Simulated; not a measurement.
# PbO6Li8, PBE: a self-consistent calculation at fixed positions

Program: an electronic-structure code (development build), plane waves with its own PAW datasets. The cell is strained, with displaced atoms. It was generated, and needn't be a real material.

## Input

Lengths are in Å, energies in eV and positions fractional. Keys for the starting density, mixing and convergence are left out.

```yaml
crystal:
  lattice:
    - [5.508723, 0.103394, 0.042733]
    - [-2.664819, 4.915142, -0.05375]
    - [-0.019529, -3.346369, 5.165313]
  atoms:
    - { symbol: Pb, position: [0.019983, 0.996179, 0.990902] }
    - { symbol: O, position: [0.406984, 0.155111, 0.25217] }
    - { symbol: O, position: [0.073214, 0.473731, 0.254563] }
    - { symbol: O, position: [0.74215, 0.837749, 0.2301] }
    - { symbol: O, position: [0.621096, 0.849537, 0.747582] }
    - { symbol: O, position: [0.910406, 0.522067, 0.762235] }
    - { symbol: O, position: [0.237181, 0.158823, 0.75116] }
    - { symbol: Li, position: [0.363579, 0.695151, 0.06751] }
    - { symbol: Li, position: [0.639015, 0.298189, 0.949593] }
    - { symbol: Li, position: [0.506543, 0.609961, 0.374178] }
    - { symbol: Li, position: [0.782498, 0.253536, 0.369463] }
    - { symbol: Li, position: [0.092063, 0.878025, 0.360846] }
    - { symbol: Li, position: [0.508377, 0.386451, 0.622025] }
    - { symbol: Li, position: [0.224855, 0.744052, 0.637397] }
    - { symbol: Li, position: [0.906876, 0.118729, 0.621177] }
kpoints:
  mp_grid: { grid: [4, 4, 4], shift: [0.0, 0.0, 0.5] }
magnetization:
  spin_polarized: false
scf:
  occupations: { method: fermi_dirac }
  lower_state_search: "off"
hamiltonian:
  pseudopotentials: { kind: paw }
  xc: pbe
basis:
  ecutwfc: 420
```

## Result

- Free energy: -16958.4531 eV per cell, -1130.5635 eV per atom (its zero depends on the PAW datasets)
- Energy extrapolated to zero smearing: -16958.4531 eV per cell
- Valence electrons: 74
- k-points at the start of the run: 32
- Spin: not polarised

Electrons near each atom are the smooth valence density's integral over a sphere (radii in Å: Pb 1.40, O 0.95, Li 1.40). The spheres may overlap, only waves up to 11 Å⁻¹ are summed, and the values aren't ionic charges.

| Atom | Electrons |
|---|---|
| Pb 1 | 12.27 |
| O 2 | 5.68 |
| O 3 | 5.66 |
| O 4 | 5.69 |
| O 5 | 5.66 |
| O 6 | 5.70 |
| O 7 | 5.70 |
| Li 8 | 3.17 |
| Li 9 | 2.96 |
| Li 10 | 3.72 |
| Li 11 | 4.00 |
| Li 12 | 3.67 |
| Li 13 | 3.80 |
| Li 14 | 3.68 |
| Li 15 | 3.86 |

Long-wave Fourier components of the smooth valence density, as its integral over the cell times exp(-iG·r), in electrons:

| h k l | d, Å | Re | Im |
|---|---|---|---|
| 0 0 1 | 5.143 | 6.19 | 0.22 |
| 0 1 -1 | 4.745 | 8.19 | 0.12 |
| 1 0 0 | 4.673 | 8.46 | 0.27 |
| 1 -1 0 | 4.506 | 9.04 | -1.31 |
| 0 1 0 | 4.148 | 9.19 | 0.06 |
| 1 0 -1 | 4.118 | 8.11 | -2.01 |
| 1 -1 1 | 4.076 | 9.74 | 0.22 |
| 0 1 -2 | 3.066 | 2.95 | 0.26 |
| 1 0 1 | 3.040 | 4.70 | 0.90 |
| 1 -1 -1 | 2.963 | 3.63 | -2.65 |
| 1 1 -1 | 2.884 | -5.53 | -1.01 |
| 1 -2 1 | 2.791 | -9.36 | -0.86 |
| 2 -1 0 | 2.753 | -8.42 | -1.52 |
| 1 -1 2 | 2.611 | 8.13 | -1.42 |

This state isn't known to be the ground state.
